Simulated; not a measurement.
# F6NaBi2Rh, PBE: a self-consistent calculation at fixed positions

Program: an electronic-structure code (development build), plane waves with its own PAW datasets. The cell is a known structure type with other elements put in, at an estimated volume. It was generated, and needn't be a real material.

## Input

Lengths are in Å, energies in eV and positions fractional. Keys for the starting density, mixing and convergence are left out.

```yaml
crystal:
  lattice:
    - [0.0, 4.275827, 4.275827]
    - [4.275827, 0.0, 4.275827]
    - [4.275827, 4.275827, 0.0]
  atoms:
    - { symbol: F, position: [0.767, 0.233, 0.233] }
    - { symbol: F, position: [0.233, 0.767, 0.233] }
    - { symbol: F, position: [0.233, 0.767, 0.767] }
    - { symbol: F, position: [0.767, 0.233, 0.767] }
    - { symbol: F, position: [0.233, 0.233, 0.767] }
    - { symbol: F, position: [0.767, 0.767, 0.233] }
    - { symbol: Na, position: [0.5, 0.5, 0.5] }
    - { symbol: Bi, position: [0.25, 0.25, 0.25] }
    - { symbol: Bi, position: [0.75, 0.75, 0.75] }
    - { symbol: Rh, position: [0.0, 0.0, 0.0] }
kpoints:
  mp_grid: { grid: [4, 4, 4], shift: [0.0, 0.0, 0.0] }
magnetization:
  spin_polarized: false
scf:
  occupations: { method: fermi_dirac }
  lower_state_search: "off"
hamiltonian:
  pseudopotentials: { kind: paw }
  xc: pbe
basis:
  ecutwfc: 420
```

## Result

- Free energy: -37529.7693 eV per cell, -3752.9769 eV per atom (its zero depends on the PAW datasets)
- Energy extrapolated to zero smearing: -37529.6914 eV per cell
- Valence electrons: 98
- k-points at the start of the run: 8
- Spin: not polarised

Electrons near each atom are the smooth valence density's integral over a sphere (radii in Å: F 0.96, Na 1.40, Bi 1.40, Rh 1.40). The spheres may overlap, only waves up to 11 Å⁻¹ are summed, and the values aren't ionic charges.

| Atom | Electrons |
|---|---|
| F 1 | 6.68 |
| F 2 | 6.68 |
| F 3 | 6.68 |
| F 4 | 6.68 |
| F 5 | 6.68 |
| F 6 | 6.68 |
| Na 7 | 8.43 |
| Bi 8 | 12.50 |
| Bi 9 | 12.50 |
| Rh 10 | 16.65 |

Long-wave Fourier components of the smooth valence density, as its integral over the cell times exp(-iG·r), in electrons:

| h k l | d, Å | Re | Im |
|---|---|---|---|
| 0 0 1 | 4.937 | 10.2 | 0.00 |
| 0 1 0 | 4.937 | 10.2 | 0.00 |
| 1 0 0 | 4.937 | 10.2 | 0.00 |
| 1 1 1 | 4.937 | 10.2 | 0.00 |
| 0 1 1 | 4.276 | 12.5 | 0.00 |
| 1 0 1 | 4.276 | 12.5 | 0.00 |
| 1 1 0 | 4.276 | 12.5 | 0.00 |
| 0 1 -1 | 3.023 | 22.5 | 0.00 |
| 1 0 -1 | 3.023 | 22.5 | 0.00 |
| 1 1 2 | 3.023 | 22.5 | 0.00 |
| 1 2 1 | 3.023 | 22.5 | 0.00 |
| 1 -1 0 | 3.023 | 22.5 | 0.00 |
| 2 1 1 | 3.023 | 22.5 | 0.00 |
| 0 1 2 | 2.578 | 1.98 | 0.00 |

This state isn't known to be the ground state.
